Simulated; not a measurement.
# I3As6TlGe, a composed functional: a self-consistent calculation at fixed positions

Program: an electronic-structure code (development build), plane waves with its own PAW datasets. The cell is a crystal's, with a point defect. It was generated, and needn't be a real material.

## Input

Lengths are in Å, energies in eV and positions fractional. Keys for the starting density, mixing and convergence are left out.

```yaml
crystal:
  lattice:
    - [0.048294, 7.071169, -0.013996]
    - [7.31273, 0.048294, 0.042058]
    - [3.650144, 3.569837, -5.129363]
  atoms:
    - { symbol: I, position: [0.524321, 0.504517, 0.9893] }
    - { symbol: As, position: [0.204126, 0.235268, 0.570516] }
    - { symbol: As, position: [0.779671, 0.79586, 0.412701] }
    - { symbol: I, position: [0.745467, 0.259798, 0.494584] }
    - { symbol: I, position: [0.240527, 0.751869, 0.523282] }
    - { symbol: As, position: [0.002192, 0.285041, 0.010296] }
    - { symbol: As, position: [0.316999, 0.034722, 0.960844] }
    - { symbol: As, position: [0.98944, 0.691764, 0.037593] }
    - { symbol: As, position: [0.683709, 0.978118, 0.027833] }
    - { symbol: Tl, position: [0.030531, 0.013304, 0.962728] }
    - { symbol: Ge, position: [0.546236, 0.112486, 0.315788] }
kpoints:
  mp_grid: { grid: [3, 3, 4], shift: [0.5, 0.5, 0.5] }
magnetization:
  spin_polarized: false
scf:
  occupations: { method: gaussian, width: 0.1544 }
  lower_state_search: "off"
hamiltonian:
  pseudopotentials: { kind: paw }
  xc: { exchange: { pbe: 0.62, slater: 0.38 }, correlation: vwn5 }
basis:
  ecutwfc: 420
```

## Result

- Free energy: -67217.3449 eV per cell, -6110.6677 eV per atom (its zero depends on the PAW datasets)
- Energy extrapolated to zero smearing: -67217.3136 eV per cell
- Valence electrons: 168
- k-points at the start of the run: 18
- Spin: not polarised

Electrons near each atom are the smooth valence density's integral over a sphere (radii in Å: I 1.40, As 1.40, Tl 1.40, Ge 1.40). The spheres may overlap, only waves up to 11 Å⁻¹ are summed, and the values aren't ionic charges.

| Atom | Electrons |
|---|---|
| I 1 | 15.14 |
| As 2 | 14.60 |
| As 3 | 14.11 |
| I 4 | 15.13 |
| I 5 | 15.15 |
| As 6 | 14.38 |
| As 7 | 14.62 |
| As 8 | 14.41 |
| As 9 | 14.34 |
| Tl 10 | 13.46 |
| Ge 11 | 13.06 |

Long-wave Fourier components of the smooth valence density, as its integral over the cell times exp(-iG·r), in electrons:

| h k l | d, Å | Re | Im |
|---|---|---|---|
| 0 1 0 | 5.993 | 28.3 | -10.6 |
| 0 1 1 | 5.927 | 12.0 | -4.26 |
| 1 0 1 | 5.838 | 33.8 | 8.36 |
| 1 0 0 | 5.816 | 6.51 | 4.75 |
| 0 0 1 | 5.143 | 19.1 | -10.3 |
| 1 1 1 | 5.117 | 17.7 | 1.79 |
| 1 -1 0 | 5.049 | -1.87 | -5.96 |
| 0 2 1 | 3.656 | 57.2 | -3.78 |
| 1 1 0 | 3.637 | -3.29 | 5.60 |
| 1 -1 1 | 3.623 | 15.3 | 8.90 |
| 1 1 2 | 3.618 | 13.6 | -12.2 |
| 1 -1 -1 | 3.583 | 17.1 | -11.1 |
| 2 0 1 | 3.535 | 58.8 | -8.17 |
| 1 2 1 | 3.120 | -21.5 | -4.68 |

This state isn't known to be the ground state.
